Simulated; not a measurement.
# Gd2Mn2Si2, ωPBEh: a self-consistent calculation at fixed positions

Program: an electronic-structure code (development build), plane waves with its own PAW datasets. The cell is strained, with displaced atoms. It was generated, and needn't be a real material.

## Input

Lengths are in Å, energies in eV and positions fractional. Keys for the starting density, mixing and convergence are left out.

```yaml
crystal:
  lattice:
    - [3.929918, -0.047359, 0.079734]
    - [-0.047359, 3.928836, -0.014855]
    - [0.142155, -0.026484, 7.024184]
  atoms:
    - { symbol: Gd, position: [0.249304, 0.238299, 0.65586], spin: -7.0 }
    - { symbol: Gd, position: [0.732943, 0.795813, 0.338997], spin: 7.0 }
    - { symbol: Mn, position: [0.730767, 0.238747, 0.989942], spin: 4.5 }
    - { symbol: Mn, position: [0.205698, 0.722107, 0.990449], spin: 4.5 }
    - { symbol: Si, position: [0.242276, 0.261249, 0.229747] }
    - { symbol: Si, position: [0.710606, 0.795286, 0.776714] }
kpoints:
  mp_grid: { grid: [3, 3, 2], shift: [0, 0, 0] }
magnetization:
  spin_polarized: true
scf:
  occupations: { method: fermi_dirac }
hamiltonian:
  pseudopotentials: { kind: paw }
  xc: wpbeh
basis:
  ecutwfc: 420
```

## Result

The hybrid ran on the mesh above. Its free energy and density were then corrected to a 5×5×3 mesh, by adding the change that a PBE run showed between the two meshes.

- Free energy: -27730.0591 eV per cell, -4621.6765 eV per atom (its zero depends on the PAW datasets)
- Valence electrons: 74
- k-points at the start of the run: 10
- Spin: collinear
- Total spin moment of the cell: about -15.6 μB

Electrons near each atom are the smooth valence density's integral over a sphere (radii in Å: Gd 1.40, Mn 1.40, Si 1.40). The spheres may overlap, only waves up to 11 Å⁻¹ are summed, and the values aren't ionic charges. The spin moments are the program's own, from other spheres that don't overlap.

| Atom | Electrons | Spin moment, μB |
|---|---|---|
| Gd 1 | 15.87 | -7.21 |
| Gd 2 | 15.84 | -7.22 |
| Mn 3 | 14.54 | -3.66 |
| Mn 4 | 14.51 | 3.69 |
| Si 5 | 3.65 | 0.05 |
| Si 6 | 3.81 | 0.04 |

Long-wave Fourier components of the smooth valence density, as its integral over the cell times exp(-iG·r), in electrons:

| h k l | d, Å | Re | Im |
|---|---|---|---|
| 0 0 1 | 7.020 | 11.3 | 1.41 |
| 0 1 0 | 3.928 | 3.76 | -0.71 |
| 1 0 0 | 3.927 | 0.14 | 0.23 |
| 0 0 2 | 3.510 | 9.51 | 2.62 |
| 1 0 1 | 3.487 | 18.7 | 1.44 |
| 0 1 -1 | 3.438 | -19.3 | 2.07 |
| 0 1 1 | 3.418 | 12.6 | -1.04 |
| 1 0 -1 | 3.369 | -13.8 | -0.03 |
| 1 -1 0 | 2.811 | 0.64 | 2.16 |
| 1 1 0 | 2.744 | -2.19 | 7.17 |
| 1 0 2 | 2.671 | -15.4 | -1.00 |
| 1 -1 1 | 2.640 | -25.1 | -3.76 |
| 0 1 -2 | 2.626 | 14.1 | -2.23 |
| 0 1 2 | 2.608 | -19.1 | 1.25 |

This state isn't known to be the ground state.
